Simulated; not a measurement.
# Zn2SrSb2, r2SCAN: a self-consistent calculation at fixed positions

Program: an electronic-structure code (development build), plane waves with its own PAW datasets. The cell is strained, with displaced atoms. It was generated, and needn't be a real material.

## Input

Lengths are in Å, energies in eV and positions fractional. Keys for the starting density, mixing and convergence are left out.

```yaml
crystal:
  lattice:
    - [2.329288, 3.997553, -0.017798]
    - [-2.345349, 4.006826, 0.02769]
    - [-0.077995, 0.009793, 7.821248]
  atoms:
    - { symbol: Zn, position: [0.352631, 0.290724, 0.584732] }
    - { symbol: Zn, position: [0.648881, 0.625631, 0.338101] }
    - { symbol: Sr, position: [0.066849, 0.995074, 0.978529] }
    - { symbol: Sb, position: [0.370094, 0.315172, 0.291108] }
    - { symbol: Sb, position: [0.665043, 0.638267, 0.736081] }
kpoints:
  mp_grid: { grid: [5, 5, 3], shift: [0.0, 0.0, 0.5] }
magnetization:
  spin_polarized: false
scf:
  occupations: { method: fermi_dirac }
  lower_state_search: "off"
hamiltonian:
  pseudopotentials: { kind: paw }
  xc: r2scan
basis:
  ecutwfc: 500
```

## Result

- Free energy: -23206.4113 eV per cell, -4641.2823 eV per atom (its zero depends on the PAW datasets)
- Energy extrapolated to zero smearing: -23206.4031 eV per cell
- Valence electrons: 64
- k-points at the start of the run: 38
- Spin: not polarised

Electrons near each atom are the smooth valence density's integral over a sphere (radii in Å: Zn 1.40, Sr 1.40, Sb 1.40). The spheres may overlap, only waves up to 11 Å⁻¹ are summed, and the values aren't ionic charges.

| Atom | Electrons |
|---|---|
| Zn 1 | 11.24 |
| Zn 2 | 11.15 |
| Sr 3 | 8.01 |
| Sb 4 | 13.38 |
| Sb 5 | 13.19 |

Long-wave Fourier components of the smooth valence density, as its integral over the cell times exp(-iG·r), in electrons:

| h k l | d, Å | Re | Im |
|---|---|---|---|
| 0 0 1 | 7.820 | -11.8 | -2.20 |
| 0 1 0 | 4.043 | -14.6 | -3.96 |
| 1 0 0 | 4.029 | -19.1 | -0.97 |
| 1 1 0 | 4.002 | -9.76 | -4.58 |
| 0 0 2 | 3.910 | -14.0 | 5.22 |
| 0 1 1 | 3.619 | 5.64 | 8.60 |
| 1 0 -1 | 3.605 | 20.5 | -2.74 |
| 1 1 1 | 3.566 | 19.5 | -5.54 |
| 0 1 -1 | 3.565 | 19.1 | 3.69 |
| 1 1 -1 | 3.559 | 4.38 | -4.67 |
| 1 0 1 | 3.559 | 9.16 | 5.45 |
| 0 1 2 | 2.837 | 6.90 | -8.84 |
| 1 0 -2 | 2.828 | 19.7 | -8.40 |
| 1 1 2 | 2.800 | 15.4 | 9.40 |

This state isn't known to be the ground state.
